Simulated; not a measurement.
# ReTbY2O6, r2SCAN: a self-consistent calculation at fixed positions

Program: an electronic-structure code (development build), plane waves with its own PAW datasets. The cell is a known structure type with other elements put in, at an estimated volume. It was generated, and needn't be a real material.

## Input

Lengths are in Å, energies in eV and positions fractional. Keys for the starting density, mixing and convergence are left out.

```yaml
crystal:
  lattice:
    - [0.0, 4.058294, 4.058294]
    - [4.058294, 0.0, 4.058294]
    - [4.058294, 4.058294, 0.0]
  atoms:
    - { symbol: Re, position: [0.0, 0.0, 0.0] }
    - { symbol: Tb, position: [0.5, 0.5, 0.5] }
    - { symbol: "Y", position: [0.25, 0.25, 0.25] }
    - { symbol: "Y", position: [0.75, 0.75, 0.75] }
    - { symbol: O, position: [0.75, 0.25, 0.25] }
    - { symbol: O, position: [0.25, 0.75, 0.25] }
    - { symbol: O, position: [0.25, 0.75, 0.75] }
    - { symbol: O, position: [0.75, 0.25, 0.75] }
    - { symbol: O, position: [0.25, 0.25, 0.75] }
    - { symbol: O, position: [0.75, 0.75, 0.25] }
kpoints:
  mp_grid: { grid: [4, 4, 4], shift: [0.0, 0.0, 0.0] }
magnetization:
  spin_polarized: false
scf:
  occupations: { method: fermi_dirac }
  lower_state_search: standard
hamiltonian:
  pseudopotentials: { kind: paw }
  xc: r2scan
basis:
  ecutwfc: 500
```

## Result

- Free energy: -31970.3071 eV per cell, -3197.0307 eV per atom (its zero depends on the PAW datasets)
- Energy extrapolated to zero smearing: -31970.2022 eV per cell
- Valence electrons: 92
- k-points at the start of the run: 36 (the crystal's symmetry wasn't imposed)
- Spin: not polarised

Electrons near each atom are the smooth valence density's integral over a sphere (radii in Å: Re 1.40, Tb 1.40, Y 1.40, O 0.95). The spheres may overlap, only waves up to 11 Å⁻¹ are summed, and the values aren't ionic charges.

| Atom | Electrons |
|---|---|
| Re 1 | 14.17 |
| Tb 2 | 18.02 |
| Y 3 | 8.55 |
| Y 4 | 8.55 |
| O 5 | 5.77 |
| O 6 | 5.77 |
| O 7 | 5.77 |
| O 8 | 5.77 |
| O 9 | 5.77 |
| O 10 | 5.77 |

Long-wave Fourier components of the smooth valence density, as its integral over the cell times exp(-iG·r), in electrons:

| h k l | d, Å | Re | Im |
|---|---|---|---|
| 0 0 1 | 4.686 | -3.72 | 0.00 |
| 0 1 0 | 4.686 | -3.73 | 0.00 |
| 1 0 0 | 4.686 | -3.72 | 0.00 |
| 1 1 1 | 4.686 | -3.72 | 0.00 |
| 0 1 1 | 4.058 | 21.5 | 0.00 |
| 1 0 1 | 4.058 | 21.5 | 0.00 |
| 1 1 0 | 4.058 | 21.5 | 0.00 |
| 0 1 -1 | 2.870 | 20.1 | 0.00 |
| 1 0 -1 | 2.870 | 20.1 | 0.00 |
| 1 1 2 | 2.870 | 20.1 | 0.00 |
| 1 2 1 | 2.870 | 20.1 | 0.00 |
| 1 -1 0 | 2.870 | 20.1 | 0.00 |
| 2 1 1 | 2.870 | 20.1 | 0.00 |
| 1 1 -1 | 2.447 | -3.30 | 0.00 |

This state isn't known to be the ground state.
